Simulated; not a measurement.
# Mo6S8Sn, a composed functional: a self-consistent calculation at fixed positions

Program: an electronic-structure code (development build), plane waves with its own PAW datasets. The cell matches entry 1529546 of the Crystallography Open Database, at 0.983 times its volume per atom.

## Input

Lengths are in Å, energies in eV and positions fractional. Keys for the starting density, mixing and convergence are left out.

```yaml
crystal:
  lattice:
    - [6.47793568, 0.0, 0.0]
    - [0.04522126, 6.47777659, 0.0]
    - [0.04522126, 0.04491302, 6.4776175]
  atoms:
    - { symbol: Mo, position: [0.2248, 0.5605, 0.4152] }
    - { symbol: Mo, position: [0.4152, 0.2248, 0.5605] }
    - { symbol: Mo, position: [0.5605, 0.4152, 0.2248] }
    - { symbol: Mo, position: [0.7752, 0.4395, 0.5848] }
    - { symbol: Mo, position: [0.5848, 0.7752, 0.4395] }
    - { symbol: Mo, position: [0.4395, 0.5848, 0.7752] }
    - { symbol: S, position: [0.7429, 0.1299, 0.3795] }
    - { symbol: S, position: [0.3795, 0.7429, 0.1299] }
    - { symbol: S, position: [0.1299, 0.3795, 0.7429] }
    - { symbol: S, position: [0.2571, 0.8701, 0.6205] }
    - { symbol: S, position: [0.6205, 0.2571, 0.8701] }
    - { symbol: S, position: [0.8701, 0.6205, 0.2571] }
    - { symbol: Sn, position: [0.0, 0.0, 0.0] }
    - { symbol: S, position: [0.2424, 0.2424, 0.2424] }
    - { symbol: S, position: [0.7576, 0.7576, 0.7576] }
kpoints:
  mp_grid: { grid: [3, 3, 3], shift: [0.5, 0.5, 0.5] }
magnetization:
  spin_polarized: false
scf:
  occupations: { method: fermi_dirac }
  lower_state_search: "off"
hamiltonian:
  pseudopotentials: { kind: paw }
  xc: { exchange: { rpbe: 0.56, slater: 0.44 }, correlation: vwn5 }
basis:
  ecutwfc: 420
```

## Result

- Free energy: -42820.7199 eV per cell, -2854.7147 eV per atom (its zero depends on the PAW datasets)
- Energy extrapolated to zero smearing: -42820.5757 eV per cell
- Valence electrons: 146
- k-points at the start of the run: 6
- Spin: not polarised

Electrons near each atom are the smooth valence density's integral over a sphere (radii in Å: Mo 1.40, S 1.32, Sn 1.40). The spheres may overlap, only waves up to 11 Å⁻¹ are summed, and the values aren't ionic charges.

| Atom | Electrons |
|---|---|
| Mo 1 | 13.08 |
| Mo 2 | 13.08 |
| Mo 3 | 13.08 |
| Mo 4 | 13.08 |
| Mo 5 | 13.08 |
| Mo 6 | 13.08 |
| S 7 | 5.58 |
| S 8 | 5.58 |
| S 9 | 5.58 |
| S 10 | 5.58 |
| S 11 | 5.58 |
| S 12 | 5.58 |
| Sn 13 | 11.99 |
| S 14 | 5.67 |
| S 15 | 5.67 |

Long-wave Fourier components of the smooth valence density, as its integral over the cell times exp(-iG·r), in electrons:

| h k l | d, Å | Re | Im |
|---|---|---|---|
| 0 1 0 | 6.478 | -28.0 | 0.00 |
| 0 0 1 | 6.478 | -28.0 | 0.00 |
| 1 0 0 | 6.478 | -28.0 | 0.00 |
| 1 1 0 | 4.596 | 17.9 | 0.00 |
| 0 1 1 | 4.596 | 17.9 | 0.00 |
| 1 0 1 | 4.596 | 17.9 | 0.00 |
| 0 1 -1 | 4.565 | 17.2 | 0.00 |
| 1 -1 0 | 4.565 | 17.2 | 0.00 |
| 1 0 -1 | 4.565 | 17.2 | 0.00 |
| 1 1 1 | 3.766 | 25.1 | 0.00 |
| 1 1 -1 | 3.731 | 13.9 | 0.00 |
| 1 -1 1 | 3.731 | 13.9 | 0.00 |
| 1 -1 -1 | 3.731 | 13.9 | 0.00 |
| 0 2 0 | 3.239 | 1.05 | 0.00 |

This state isn't known to be the ground state.
